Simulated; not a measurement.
# SrY2Bi2, a composed functional: a self-consistent calculation at fixed positions

Program: an electronic-structure code (development build), plane waves with its own PAW datasets. The cell is a known structure type with other elements put in, then strained and with its atoms displaced. It was generated, and needn't be a real material.

## Input

Lengths are in Å, energies in eV and positions fractional. Keys for the starting density, mixing and convergence are left out.

```yaml
crystal:
  lattice:
    - [2.459102, 4.237681, -0.015103]
    - [-2.436365, 4.224554, -0.036288]
    - [0.03519, -0.049285, 8.043993]
  atoms:
    - { symbol: Sr, position: [0.015936, 0.955875, 0.02178] }
    - { symbol: "Y", position: [0.387051, 0.235027, 0.610712] }
    - { symbol: "Y", position: [0.707404, 0.627309, 0.367148] }
    - { symbol: Bi, position: [0.258226, 0.361102, 0.205669] }
    - { symbol: Bi, position: [0.651956, 0.633226, 0.684027] }
kpoints:
  mp_grid: { grid: [4, 4, 3], shift: [0.0, 0.5, 0.0] }
magnetization:
  spin_polarized: false
scf:
  occupations: { method: cold, width: 0.0382 }
  lower_state_search: "off"
hamiltonian:
  pseudopotentials: { kind: paw }
  xc: { exchange: b88, correlation: pbe }
basis:
  ecutwfc: 420
```

## Result

- Free energy: -36164.3421 eV per cell, -7232.8684 eV per atom (its zero depends on the PAW datasets)
- Energy extrapolated to zero smearing: -36164.3414 eV per cell
- Valence electrons: 62
- k-points at the start of the run: 24
- Spin: not polarised

Electrons near each atom are the smooth valence density's integral over a sphere (radii in Å: Sr 1.40, Y 1.40, Bi 1.40). The spheres may overlap, only waves up to 11 Å⁻¹ are summed, and the values aren't ionic charges.

| Atom | Electrons |
|---|---|
| Sr 1 | 8.07 |
| Y 2 | 9.07 |
| Y 3 | 9.17 |
| Bi 4 | 13.19 |
| Bi 5 | 13.33 |

Long-wave Fourier components of the smooth valence density, as its integral over the cell times exp(-iG·r), in electrons:

| h k l | d, Å | Re | Im |
|---|---|---|---|
| 0 0 1 | 8.043 | -7.11 | -2.85 |
| 1 0 0 | 4.247 | -7.76 | -0.26 |
| 1 1 0 | 4.231 | -12.7 | -3.26 |
| 0 1 0 | 4.227 | -12.2 | -0.46 |
| 0 0 2 | 4.022 | -9.15 | -14.7 |
| 1 1 -1 | 3.763 | 2.10 | 3.42 |
| 0 1 -1 | 3.763 | 15.0 | -4.70 |
| 1 0 1 | 3.758 | 3.34 | -15.0 |
| 1 0 -1 | 3.754 | 22.2 | -0.03 |
| 1 1 1 | 3.726 | 18.5 | 10.5 |
| 0 1 1 | 3.721 | 2.85 | 1.42 |
| 0 1 -2 | 2.934 | 19.6 | -0.19 |
| 1 1 -2 | 2.933 | 4.47 | -1.65 |
| 1 0 2 | 2.922 | -0.72 | 5.63 |

This state isn't known to be the ground state.
